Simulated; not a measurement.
# Sn8Nb4, a composed functional: a self-consistent calculation at fixed positions

Program: an electronic-structure code (development build), plane waves with its own PAW datasets. The cell is a slab in vacuum. It was generated, and needn't be a real material.

## Input

Lengths are in Å, energies in eV and positions fractional. Keys for the starting density, mixing and convergence are left out.

```yaml
crystal:
  lattice:
    - [10.193909, 0.0, 0.0]
    - [-0.740355, 5.596629, 0.0]
    - [0.0, 0.0, 13.055957]
  atoms:
    - { symbol: Sn, position: [0.79751, 0.360665, 0.252039] }
    - { symbol: Sn, position: [0.078248, 0.424246, 0.312531] }
    - { symbol: Sn, position: [0.668605, 0.568637, 0.041725] }
    - { symbol: Sn, position: [0.241267, 0.919347, 0.328333] }
    - { symbol: Sn, position: [0.007231, 0.376958, 0.046283] }
    - { symbol: Sn, position: [0.958603, 0.886325, 0.161738] }
    - { symbol: Sn, position: [0.420142, 0.492736, 0.241474] }
    - { symbol: Sn, position: [0.465786, 0.003934, 0.138245] }
    - { symbol: Nb, position: [0.220626, 0.205042, 0.133997] }
    - { symbol: Nb, position: [0.744487, 0.072808, 0.046508] }
    - { symbol: Nb, position: [0.206852, 0.687156, 0.127666] }
    - { symbol: Nb, position: [0.701957, 0.817294, 0.219508] }
kpoints:
  mp_grid: { grid: [2, 3, 1], shift: [0.5, 0.0, 0.0] }
magnetization:
  spin_polarized: false
scf:
  occupations: { method: fermi_dirac, width: 0.051 }
  lower_state_search: "off"
hamiltonian:
  pseudopotentials: { kind: paw }
  xc:
    exchange: { pbe: { weight: 1.0, kappa: 1.159, mu: 0.1928 } }
    correlation: lyp
basis:
  ecutwfc: 420
```

## Result

- Free energy: -66154.1266 eV per cell, -5512.8439 eV per atom (its zero depends on the PAW datasets)
- Energy extrapolated to zero smearing: -66154.0804 eV per cell
- Valence electrons: 164
- k-points at the start of the run: 3
- Spin: not polarised

Electrons near each atom are the smooth valence density's integral over a sphere (radii in Å: Sn 1.40, Nb 1.40). The spheres may overlap, only waves up to 11 Å⁻¹ are summed, and the values aren't ionic charges.

| Atom | Electrons |
|---|---|
| Sn 1 | 12.22 |
| Sn 2 | 12.19 |
| Sn 3 | 12.28 |
| Sn 4 | 12.17 |
| Sn 5 | 12.37 |
| Sn 6 | 12.35 |
| Sn 7 | 12.26 |
| Sn 8 | 12.30 |
| Nb 9 | 11.38 |
| Nb 10 | 11.24 |
| Nb 11 | 11.38 |
| Nb 12 | 11.39 |

Long-wave Fourier components of the smooth valence density, as its integral over the cell times exp(-iG·r), in electrons:

| h k l | d, Å | Re | Im |
|---|---|---|---|
| 0 0 1 | 13.056 | 62.1 | -115 |
| 1 0 0 | 10.106 | 12.7 | -1.61 |
| 1 0 1 | 7.992 | -7.73 | 8.97 |
| 1 0 -1 | 7.992 | 11.5 | 22.8 |
| 0 0 2 | 6.528 | -29.2 | -50.7 |
| 0 1 0 | 5.597 | -5.26 | -0.56 |
| 1 0 2 | 5.483 | 10.0 | 16.3 |
| 1 0 -2 | 5.483 | -3.91 | 9.92 |
| 1 -1 0 | 5.193 | -8.19 | 9.63 |
| 0 1 1 | 5.144 | 4.51 | -0.14 |
| 0 1 -1 | 5.144 | -1.71 | -4.39 |
| 2 0 0 | 5.053 | -19.2 | -10.4 |
| 1 -1 1 | 4.825 | 5.67 | 12.2 |
| 1 -1 -1 | 4.825 | -2.12 | 4.81 |

This state isn't known to be the ground state.
